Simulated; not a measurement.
# I8Pd4, a composed functional: a self-consistent calculation at fixed positions

Program: an electronic-structure code (development build), plane waves with its own PAW datasets. The cell is a slab in vacuum. It was generated, and needn't be a real material.

## Input

Lengths are in Å, energies in eV and positions fractional. Keys for the starting density, mixing and convergence are left out.

```yaml
crystal:
  lattice:
    - [8.609437, 0.0, 0.0]
    - [0.007346, -6.687591, 0.0]
    - [0.0, 0.0, 22.28682173]
  atoms:
    - { symbol: I, position: [0.08738, 0.855773, 0.54644893] }
    - { symbol: I, position: [0.584213, 0.856919, 0.53900387] }
    - { symbol: I, position: [0.933897, 0.968716, 0.39696555] }
    - { symbol: I, position: [0.405076, 0.991282, 0.40810905] }
    - { symbol: I, position: [0.30088, 0.392151, 0.5488546] }
    - { symbol: I, position: [0.833896, 0.297356, 0.54444554] }
    - { symbol: I, position: [0.667981, 0.461768, 0.3813913] }
    - { symbol: I, position: [0.161803, 0.498956, 0.3994716] }
    - { symbol: Pd, position: [0.617489, 0.138976, 0.45968811] }
    - { symbol: Pd, position: [0.090901, 0.579414, 0.6186087] }
    - { symbol: Pd, position: [0.361615, 0.650937, 0.47142901] }
    - { symbol: Pd, position: [0.859386, 0.004831, 0.6168197] }
kpoints:
  mp_grid: { grid: [2, 3, 1], shift: [0.5, 0.0, 0.0] }
magnetization:
  spin_polarized: false
scf:
  occupations: { method: fermi_dirac }
  lower_state_search: "off"
hamiltonian:
  pseudopotentials: { kind: paw }
  xc:
    exchange: { pbe: { weight: 1.0, kappa: 0.576, mu: 0.1126 } }
    correlation: { pbe: { weight: 1.0, beta: 0.0602 } }
efield:
  axis: 3
  dipole_correction: true
  amplitude: -0.262
basis:
  ecutwfc: 420
```

## Result

- Free energy: -86854.3812 eV per cell, -7237.8651 eV per atom (its zero depends on the PAW datasets)
- Energy extrapolated to zero smearing: -86854.2043 eV per cell
- Valence electrons: 208
- k-points at the start of the run: 3
- Spin: not polarised

Electrons near each atom are the smooth valence density's integral over a sphere (radii in Å: I 1.40, Pd 1.40). The spheres may overlap, only waves up to 11 Å⁻¹ are summed, and the values aren't ionic charges.

| Atom | Electrons |
|---|---|
| I 1 | 15.03 |
| I 2 | 15.04 |
| I 3 | 14.91 |
| I 4 | 15.13 |
| I 5 | 15.08 |
| I 6 | 15.03 |
| I 7 | 14.95 |
| I 8 | 14.99 |
| Pd 9 | 17.31 |
| Pd 10 | 17.17 |
| Pd 11 | 17.29 |
| Pd 12 | 17.11 |

Long-wave Fourier components of the smooth valence density, as the integral over the cell of the density times exp(-iG·r), in electrons:

| h k l | d, Å | Re | Im |
|---|---|---|---|
| 0 0 1 | 22.287 | -179 | -5.58 |
| 0 0 2 | 11.143 | 107 | 7.45 |
| 1 0 0 | 8.609 | 6.31 | -1.34 |
| 1 0 1 | 8.031 | -0.12 | 24.8 |
| 1 0 -1 | 8.031 | 0.56 | -18.7 |
| 0 0 3 | 7.429 | -24.7 | -3.74 |
| 1 0 2 | 6.813 | -14.2 | -40.3 |
| 1 0 -2 | 6.813 | -17.5 | 27.3 |
| 0 1 0 | 6.688 | 5.51 | 7.94 |
| 0 1 1 | 6.405 | -11.7 | -4.34 |
| 0 1 -1 | 6.405 | -0.84 | -8.67 |
| 0 1 2 | 5.734 | 15.0 | 1.52 |
| 0 1 -2 | 5.734 | -0.11 | 4.68 |
| 1 0 3 | 5.625 | 27.4 | 40.8 |

This state isn't known to be the ground state.
